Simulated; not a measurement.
# Ga2C2, PBEsol: a self-consistent calculation at fixed positions

Program: an electronic-structure code (development build), plane waves with its own PAW datasets. The cell is a known structure type with other elements put in, at an estimated volume. It was generated, and needn't be a real material.

## Input

Lengths are in Å, energies in eV and positions fractional. Keys for the starting density, mixing and convergence are left out.

```yaml
crystal:
  lattice:
    - [0.0, 3.803644, 0.0]
    - [3.298149, -1.901822, 0.0]
    - [1.097778, 1.901822, -6.208591]
  atoms:
    - { symbol: Ga, position: [0.0, 0.0, 0.0] }
    - { symbol: Ga, position: [0.0, 0.5, 0.5] }
    - { symbol: C, position: [0.5, 0.75, 0.75] }
    - { symbol: C, position: [0.5, 0.25, 0.25] }
kpoints:
  mp_grid: { grid: [6, 6, 3], shift: [0.0, 0.5, 0.0] }
magnetization:
  spin_polarized: false
scf:
  occupations: { method: fermi_dirac, width: 0.0632 }
  lower_state_search: "off"
hamiltonian:
  pseudopotentials: { kind: paw }
  xc: pbesol
basis:
  ecutwfc: 420
```

## Result

- Free energy: -7969.9074 eV per cell, -1992.4768 eV per atom (its zero depends on the PAW datasets)
- Energy extrapolated to zero smearing: -7969.8825 eV per cell
- Valence electrons: 34
- k-points at the start of the run: 54
- Spin: not polarised

Electrons near each atom are the smooth valence density's integral over a sphere (radii in Å: Ga 1.40, C 1.06). The spheres may overlap, only waves up to 11 Å⁻¹ are summed, and the values aren't ionic charges.

| Atom | Electrons |
|---|---|
| Ga 1 | 11.52 |
| Ga 2 | 11.52 |
| C 3 | 3.05 |
| C 4 | 3.05 |

Long-wave Fourier components of the smooth valence density, as its integral over the cell times exp(-iG·r), in electrons:

| h k l | d, Å | Re | Im |
|---|---|---|---|
| 0 1 1 | 3.109 | 13.7 | 0.00 |
| 1 0 0 | 3.107 | 13.7 | 0.00 |
| 1 -1 1 | 3.107 | 13.7 | 0.00 |
| 0 0 2 | 3.104 | 13.7 | 0.00 |
| 0 1 -1 | 2.692 | 20.7 | 0.00 |
| 1 0 2 | 2.690 | 20.6 | 0.00 |
| 1 -1 -1 | 2.690 | 20.6 | 0.00 |
| 1 1 1 | 1.904 | 15.2 | 0.00 |
| 1 -2 0 | 1.904 | 15.2 | 0.00 |
| 2 -1 1 | 1.902 | 15.2 | 0.00 |
| 0 1 3 | 1.902 | 15.2 | 0.00 |
| 1 0 -2 | 1.902 | 15.2 | 0.00 |
| 1 -1 3 | 1.902 | 15.2 | 0.00 |
| 0 2 0 | 1.624 | 10.7 | 0.00 |

This state isn't known to be the ground state.
